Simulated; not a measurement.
# Co2O4, a composed functional: a self-consistent calculation at fixed positions

Program: an electronic-structure code (development build), plane waves with its own PAW datasets. The cell is a known structure type with other elements put in, then strained and with its atoms displaced. It was generated, and needn't be a real material.

## Input

Lengths are in Å, energies in eV and positions fractional. Keys for the starting density, mixing and convergence are left out.

```yaml
crystal:
  lattice:
    - [4.32535, -0.020061, -0.007279]
    - [-0.020061, 4.28599, -0.02475]
    - [-0.00509, -0.017308, 3.000452]
  atoms:
    - { symbol: Co, position: [0.000188, 0.995304, 0.034275], spin: 3.0 }
    - { symbol: Co, position: [0.512372, 0.539076, 0.503998], spin: 3.0 }
    - { symbol: O, position: [0.277378, 0.325698, 0.957574] }
    - { symbol: O, position: [0.191026, 0.759941, 0.510554] }
    - { symbol: O, position: [0.696011, 0.718729, 0.969374] }
    - { symbol: O, position: [0.798217, 0.176464, 0.49722] }
kpoints:
  mp_grid: { grid: [4, 4, 6], shift: [0, 0, 0] }
magnetization:
  spin_polarized: true
scf:
  occupations: { method: cold, width: 0.0545 }
hamiltonian:
  pseudopotentials: { kind: paw }
  xc:
    exchange: pbe
    correlation: pbe
    exx: [{ coeff: 0.361, omega: 0.917 }, { coeff: 0.068 }]
basis:
  ecutwfc: 420
```

## Result

- Free energy: -12509.1161 eV per cell, -2084.8527 eV per atom (its zero depends on the PAW datasets)
- Energy extrapolated to zero smearing: -12509.1161 eV per cell
- Valence electrons: 58
- k-points at the start of the run: 52
- Spin: collinear
- Total spin moment of the cell: about 4.0 μB

Electrons near each atom are the smooth valence density's integral over a sphere (radii in Å: Co 1.39, O 0.95). The spheres may overlap, only waves up to 11 Å⁻¹ are summed, and the values aren't ionic charges. The spin moments are the program's own, from other spheres that don't overlap.

| Atom | Electrons | Spin moment, μB |
|---|---|---|
| Co 1 | 17.76 | 2.48 |
| Co 2 | 18.02 | 1.32 |
| O 3 | 5.62 | -0.12 |
| O 4 | 5.74 | -0.03 |
| O 5 | 5.78 | 0.01 |
| O 6 | 5.66 | -0.02 |

Long-wave Fourier components of the smooth valence density, as the integral over the cell of the density times exp(-iG·r), in electrons:

| h k l | d, Å | Re | Im |
|---|---|---|---|
| 1 0 0 | 4.325 | 0.80 | 0.98 |
| 0 1 0 | 4.286 | -0.39 | 4.85 |
| 1 -1 0 | 3.059 | 25.9 | 4.92 |
| 1 1 0 | 3.030 | 25.2 | -1.12 |
| 0 0 1 | 3.000 | -0.56 | -0.07 |
| 0 1 -1 | 2.471 | 17.2 | 0.90 |
| 1 0 -1 | 2.469 | 16.8 | 1.97 |
| 1 0 1 | 2.461 | 17.9 | -3.97 |
| 0 1 1 | 2.445 | 16.9 | -5.52 |
| 2 0 0 | 2.163 | 9.31 | -2.91 |
| 1 -1 1 | 2.148 | 11.1 | -2.08 |
| 1 1 -1 | 2.143 | -11.3 | 5.21 |
| 0 2 0 | 2.143 | 8.77 | -4.98 |
| 1 -1 -1 | 2.136 | 11.6 | -0.93 |

This state isn't known to be the ground state. A hybrid can settle in a wrong state on a partly filled d or f shell, so these values are doubtful.
